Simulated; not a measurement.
# H2O4In2, PBE: a self-consistent calculation at fixed positions

Program: an electronic-structure code (development build), plane waves with its own PAW datasets. The cell is strained, with displaced atoms. It was generated, and needn't be a real material.

## Input

Lengths are in Å, energies in eV and positions fractional. Keys for the starting density, mixing and convergence are left out.

```yaml
crystal:
  lattice:
    - [5.304374, -0.026861, -0.0211]
    - [-0.023287, 4.618645, 0.025143]
    - [-0.013117, 0.01803, 3.285176]
  atoms:
    - { symbol: H, position: [0.512363, 0.197735, 0.994107] }
    - { symbol: H, position: [0.019403, 0.795128, 0.50169] }
    - { symbol: O, position: [0.650964, 0.005613, 0.012229] }
    - { symbol: O, position: [0.131586, 0.983281, 0.524777] }
    - { symbol: O, position: [0.353046, 0.501672, 0.021348] }
    - { symbol: O, position: [0.852891, 0.523999, 0.508835] }
    - { symbol: In, position: [0.999063, 0.276492, 0.00216] }
    - { symbol: In, position: [0.503039, 0.736114, 0.497062] }
kpoints:
  mp_grid: { grid: [4, 4, 6], shift: [0.5, 0.0, 0.5] }
magnetization:
  spin_polarized: false
scf:
  occupations: { method: gaussian, width: 0.0212 }
  lower_state_search: "off"
hamiltonian:
  pseudopotentials: { kind: paw }
  xc: pbe
basis:
  ecutwfc: 420
```

## Result

- Free energy: -13497.8072 eV per cell, -1687.2259 eV per atom (its zero depends on the PAW datasets)
- Energy extrapolated to zero smearing: -13497.8072 eV per cell
- Valence electrons: 52
- k-points at the start of the run: 48
- Spin: not polarised

Electrons near each atom are the smooth valence density's integral over a sphere (radii in Å: H 0.66, O 0.95, In 1.40). The spheres may overlap, only waves up to 11 Å⁻¹ are summed, and the values aren't ionic charges.

| Atom | Electrons |
|---|---|
| H 1 | 0.71 |
| H 2 | 0.91 |
| O 3 | 5.75 |
| O 4 | 5.81 |
| O 5 | 5.71 |
| O 6 | 5.72 |
| In 7 | 11.61 |
| In 8 | 11.69 |

Long-wave Fourier components of the smooth valence density, as the integral over the cell of the density times exp(-iG·r), in electrons:

| h k l | d, Å | Re | Im |
|---|---|---|---|
| 1 0 0 | 5.304 | 0.54 | 0.65 |
| 0 1 0 | 4.618 | -2.12 | 1.36 |
| 1 -1 0 | 3.500 | -0.20 | 15.1 |
| 1 1 0 | 3.466 | -0.18 | -14.3 |
| 0 0 1 | 3.285 | -0.01 | -0.23 |
| 1 0 -1 | 2.803 | 2.55 | -1.44 |
| 1 0 1 | 2.783 | 2.73 | 0.88 |
| 0 1 1 | 2.691 | -0.59 | -14.9 |
| 0 1 -1 | 2.663 | -0.40 | -16.1 |
| 2 0 0 | 2.652 | 10.4 | -0.42 |
| 1 -1 -1 | 2.412 | -3.93 | 12.2 |
| 1 1 1 | 2.388 | -0.57 | 11.4 |
| 1 1 -1 | 2.381 | -2.48 | 11.0 |
| 1 -1 1 | 2.380 | -0.91 | 12.3 |

This state isn't known to be the ground state.
